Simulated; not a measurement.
# PbSiHf3, PBE: a self-consistent calculation at fixed positions

Program: an electronic-structure code (development build), plane waves with its own PAW datasets. The cell is a known structure type with other elements put in, at an estimated volume. It was generated, and needn't be a real material.

## Input

Lengths are in Å, energies in eV and positions fractional. Keys for the starting density, mixing and convergence are left out.

```yaml
crystal:
  lattice:
    - [4.715007, 0.0, 0.0]
    - [0.0, 4.715007, 0.0]
    - [0.0, 0.0, 4.715007]
  atoms:
    - { symbol: Pb, position: [0.0, 0.0, 0.0] }
    - { symbol: Si, position: [0.5, 0.5, 0.5] }
    - { symbol: Hf, position: [0.0, 0.5, 0.5] }
    - { symbol: Hf, position: [0.5, 0.0, 0.5] }
    - { symbol: Hf, position: [0.5, 0.5, 0.0] }
kpoints:
  mp_grid: { grid: [4, 4, 4], shift: [0.0, 0.0, 0.0] }
magnetization:
  spin_polarized: false
scf:
  occupations: { method: fermi_dirac, width: 0.025 }
  lower_state_search: "off"
hamiltonian:
  pseudopotentials: { kind: paw }
  xc: pbe
basis:
  ecutwfc: 420
```

## Result

- Free energy: -59704.8101 eV per cell, -11940.9620 eV per atom (its zero depends on the PAW datasets)
- Energy extrapolated to zero smearing: -59704.8052 eV per cell
- Valence electrons: 96
- k-points at the start of the run: 10
- Spin: not polarised

Electrons near each atom are the smooth valence density's integral over a sphere (radii in Å: Pb 1.40, Si 1.40, Hf 1.40). The spheres may overlap, only waves up to 11 Å⁻¹ are summed, and the values aren't ionic charges.

| Atom | Electrons |
|---|---|
| Pb 1 | 12.08 |
| Si 2 | 4.80 |
| Hf 3 | 24.18 |
| Hf 4 | 24.18 |
| Hf 5 | 24.18 |

Long-wave Fourier components of the smooth valence density, as its integral over the cell times exp(-iG·r), in electrons:

| h k l | d, Å | Re | Im |
|---|---|---|---|
| 0 0 1 | 4.715 | -13.7 | 0.00 |
| 0 1 0 | 4.715 | -13.7 | 0.00 |
| 1 0 0 | 4.715 | -13.7 | 0.00 |
| 0 1 1 | 3.334 | -8.63 | 0.00 |
| 0 1 -1 | 3.334 | -8.63 | 0.00 |
| 1 0 1 | 3.334 | -8.63 | 0.00 |
| 1 0 -1 | 3.334 | -8.63 | 0.00 |
| 1 1 0 | 3.334 | -8.63 | 0.00 |
| 1 -1 0 | 3.334 | -8.63 | 0.00 |
| 1 1 1 | 2.722 | 54.4 | 0.00 |
| 1 1 -1 | 2.722 | 54.4 | 0.00 |
| 1 -1 1 | 2.722 | 54.4 | 0.00 |
| 1 -1 -1 | 2.722 | 54.4 | 0.00 |
| 0 0 2 | 2.357 | 49.1 | 0.00 |

This state isn't known to be the ground state.
